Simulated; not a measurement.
# SnC4O4, r2SCAN0: a self-consistent calculation at fixed positions

Program: an electronic-structure code (development build), plane waves with its own PAW datasets. The system is an isolated atom, molecule or cluster in a periodic box.

## Input

Lengths are in Å, energies in eV and positions fractional. Keys for the starting density, mixing and convergence are left out.

```yaml
crystal:
  lattice:
    - [15.276705, 0.0, 0.0]
    - [0.0, 15.276705, 0.0]
    - [0.0, 0.0, 15.276705]
  atoms:
    - { symbol: Sn, position: [0.5, 0.5, 0.5] }
    - { symbol: C, position: [0.578359424, 0.578359424, 0.578359424] }
    - { symbol: O, position: [0.621821206, 0.621821206, 0.621821206] }
    - { symbol: C, position: [0.578359424, 0.421640576, 0.421640576] }
    - { symbol: O, position: [0.621821206, 0.378178794, 0.378178794] }
    - { symbol: C, position: [0.421640576, 0.578359424, 0.421640576] }
    - { symbol: O, position: [0.378178794, 0.621821206, 0.378178794] }
    - { symbol: C, position: [0.421640576, 0.421640576, 0.578359424] }
    - { symbol: O, position: [0.378178794, 0.378178794, 0.621821206] }
kpoints:
  mp_grid: { grid: [1, 1, 1], shift: [0, 0, 0] }
magnetization:
  spin_polarized: false
scf:
  occupations: { method: fermi_dirac }
hamiltonian:
  pseudopotentials: { kind: paw }
  xc: r2scan0
basis:
  ecutwfc: 500
```

## Result

- Free energy: -9300.0858 eV per cell, -1033.3429 eV per atom (its zero depends on the PAW datasets)
- Valence electrons: 54
- k-points at the start of the run: 1
- Spin: not polarised

Electrons near each atom are the smooth valence density's integral over a sphere (radii in Å: Sn 1.40, C 1.06, O 0.95). The spheres may overlap, only waves up to 11 Å⁻¹ are summed, and the values aren't ionic charges.

| Atom | Electrons |
|---|---|
| Sn 1 | 12.62 |
| C 2 | 4.83 |
| O 3 | 6.00 |
| C 4 | 4.83 |
| O 5 | 6.00 |
| C 6 | 4.83 |
| O 7 | 6.00 |
| C 8 | 4.83 |
| O 9 | 6.00 |

Long-wave Fourier components of the smooth valence density, as its integral over the cell times exp(-iG·r), in electrons:

| h k l | d, Å | Re | Im |
|---|---|---|---|
| 0 0 1 | 15.277 | -44.4 | 0.00 |
| 0 1 0 | 15.277 | -44.4 | 0.00 |
| 1 0 0 | 15.277 | -44.4 | 0.00 |
| 0 1 1 | 10.802 | 37.1 | 0.00 |
| 0 1 -1 | 10.802 | 37.1 | 0.00 |
| 1 0 1 | 10.802 | 37.1 | 0.00 |
| 1 0 -1 | 10.802 | 37.1 | 0.00 |
| 1 1 0 | 10.802 | 37.1 | 0.00 |
| 1 -1 0 | 10.802 | 37.1 | 0.00 |
| 1 1 1 | 8.820 | -31.6 | -9.34 |
| 1 1 -1 | 8.820 | -31.6 | 9.34 |
| 1 -1 1 | 8.820 | -31.6 | 9.34 |
| 1 -1 -1 | 8.820 | -31.6 | -9.34 |
| 0 0 2 | 7.638 | 21.3 | 0.00 |

This state isn't known to be the ground state.
